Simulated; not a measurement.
# MoPt2, PBE: a self-consistent calculation at fixed positions

Program: an electronic-structure code (development build), plane waves with its own PAW datasets. The cell matches entry 1538693 of the Crystallography Open Database, at 1.030 times its volume per atom.

## Input

Lengths are in Å, energies in eV and positions fractional. Keys for the starting density, mixing and convergence are left out.

```yaml
crystal:
  lattice:
    - [0.0, 0.0, 3.953797]
    - [2.775232, 0.0, 0.0]
    - [1.387616, 4.159818, -1.976898]
  atoms:
    - { symbol: Mo, position: [0.0, 0.0, 0.0] }
    - { symbol: Pt, position: [0.353, 0.647, 0.706] }
    - { symbol: Pt, position: [0.647, 0.353, 0.294] }
kpoints:
  mp_grid: { grid: [5, 7, 4], shift: [0.5, 0.0, 0.0] }
magnetization:
  spin_polarized: false
scf:
  occupations: { method: fermi_dirac, width: 0.0964 }
  lower_state_search: "off"
hamiltonian:
  pseudopotentials: { kind: paw }
  xc: pbe
basis:
  ecutwfc: 420
```

## Result

- Free energy: -30002.6143 eV per cell, -10000.8714 eV per atom (its zero depends on the PAW datasets)
- Energy extrapolated to zero smearing: -30002.5838 eV per cell
- Valence electrons: 50
- k-points at the start of the run: 71
- Spin: not polarised

Electrons near each atom are the smooth valence density's integral over a sphere (radii in Å: Mo 1.40, Pt 1.40). The spheres may overlap, only waves up to 11 Å⁻¹ are summed, and the values aren't ionic charges.

| Atom | Electrons |
|---|---|
| Mo 1 | 12.80 |
| Pt 2 | 17.27 |
| Pt 3 | 17.27 |

Long-wave Fourier components of the smooth valence density, as its integral over the cell times exp(-iG·r), in electrons:

| h k l | d, Å | Re | Im |
|---|---|---|---|
| 0 0 1 | 4.160 | 2.60 | 0.00 |
| 1 0 0 | 3.571 | -6.02 | 0.00 |
| 1 0 -1 | 3.571 | -6.02 | 0.00 |
| 0 1 0 | 2.633 | -4.84 | 0.00 |
| 0 1 1 | 2.633 | -4.84 | 0.00 |
| 1 1 0 | 2.272 | 20.9 | 0.00 |
| 1 -1 -1 | 2.272 | 20.9 | 0.00 |
| 1 0 1 | 2.270 | 19.8 | 0.00 |
| 1 0 -2 | 2.270 | 19.8 | 0.00 |
| 0 0 2 | 2.080 | -6.98 | 0.00 |
| 1 -1 0 | 1.994 | 0.87 | 0.00 |
| 1 -1 -2 | 1.994 | 0.87 | 0.00 |
| 1 1 1 | 1.994 | 0.87 | 0.00 |
| 1 1 -1 | 1.994 | 0.87 | 0.00 |

This state isn't known to be the ground state.
